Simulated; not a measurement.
# Sr2InTaO6, Hartree-Fock: a self-consistent calculation at fixed positions

Program: an electronic-structure code (development build), plane waves with its own PAW datasets. The cell matches entry 1544362 of the Crystallography Open Database, at 0.985 times its volume per atom.

## Input

Lengths are in Å, energies in eV and positions fractional. Keys for the starting density, mixing and convergence are left out.

```yaml
crystal:
  lattice:
    - [0.0, 4.085276, 4.085276]
    - [4.085276, 0.0, 4.085276]
    - [4.085276, 4.085276, 0.0]
  atoms:
    - { symbol: Sr, position: [0.25, 0.25, 0.25] }
    - { symbol: Sr, position: [0.75, 0.75, 0.75] }
    - { symbol: In, position: [0.0, 0.0, 0.0] }
    - { symbol: Ta, position: [0.5, 0.5, 0.5] }
    - { symbol: O, position: [0.7451, 0.2549, 0.2549] }
    - { symbol: O, position: [0.2549, 0.7451, 0.2549] }
    - { symbol: O, position: [0.2549, 0.7451, 0.7451] }
    - { symbol: O, position: [0.7451, 0.2549, 0.7451] }
    - { symbol: O, position: [0.2549, 0.2549, 0.7451] }
    - { symbol: O, position: [0.7451, 0.7451, 0.2549] }
kpoints:
  mp_grid: { grid: [2, 2, 2], shift: [0, 0, 0] }
magnetization:
  spin_polarized: false
scf:
  occupations: { method: cold, width: 0.1374 }
hamiltonian:
  pseudopotentials: { kind: paw }
  xc: hf
basis:
  ecutwfc: 420
```

## Result

The hybrid ran on the mesh above. Its free energy and density were then corrected to a 4×4×4 mesh, by adding the change that a PBE run showed between the two meshes.

- Free energy: -25721.0196 eV per cell, -2572.1020 eV per atom (its zero depends on the PAW datasets)
- Valence electrons: 82
- k-points at the start of the run: 3
- Spin: not polarised

Electrons near each atom are the smooth valence density's integral over a sphere (radii in Å: Sr 1.40, In 1.40, Ta 1.40, O 0.95). The spheres may overlap, only waves up to 11 Å⁻¹ are summed, and the values aren't ionic charges.

| Atom | Electrons |
|---|---|
| Sr 1 | 7.89 |
| Sr 2 | 7.89 |
| In 3 | 11.86 |
| Ta 4 | 11.50 |
| O 5 | 5.89 |
| O 6 | 5.89 |
| O 7 | 5.89 |
| O 8 | 5.89 |
| O 9 | 5.89 |
| O 10 | 5.89 |

Long-wave Fourier components of the smooth valence density, as the integral over the cell of the density times exp(-iG·r), in electrons:

| h k l | d, Å | Re | Im |
|---|---|---|---|
| 0 0 1 | 4.717 | -0.21 | 0.00 |
| 0 1 0 | 4.717 | -0.21 | 0.00 |
| 1 0 0 | 4.717 | -0.21 | 0.00 |
| 1 1 1 | 4.717 | -0.21 | 0.00 |
| 0 1 1 | 4.085 | 15.9 | 0.00 |
| 1 0 1 | 4.085 | 15.9 | 0.00 |
| 1 1 0 | 4.085 | 15.9 | 0.00 |
| 0 1 -1 | 2.889 | 12.9 | 0.00 |
| 1 0 -1 | 2.889 | 12.9 | 0.00 |
| 1 1 2 | 2.889 | 12.9 | 0.00 |
| 1 2 1 | 2.889 | 12.9 | 0.00 |
| 1 -1 0 | 2.889 | 12.9 | 0.00 |
| 2 1 1 | 2.889 | 12.9 | 0.00 |
| 0 1 2 | 2.463 | 1.72 | 0.00 |

This state isn't known to be the ground state.
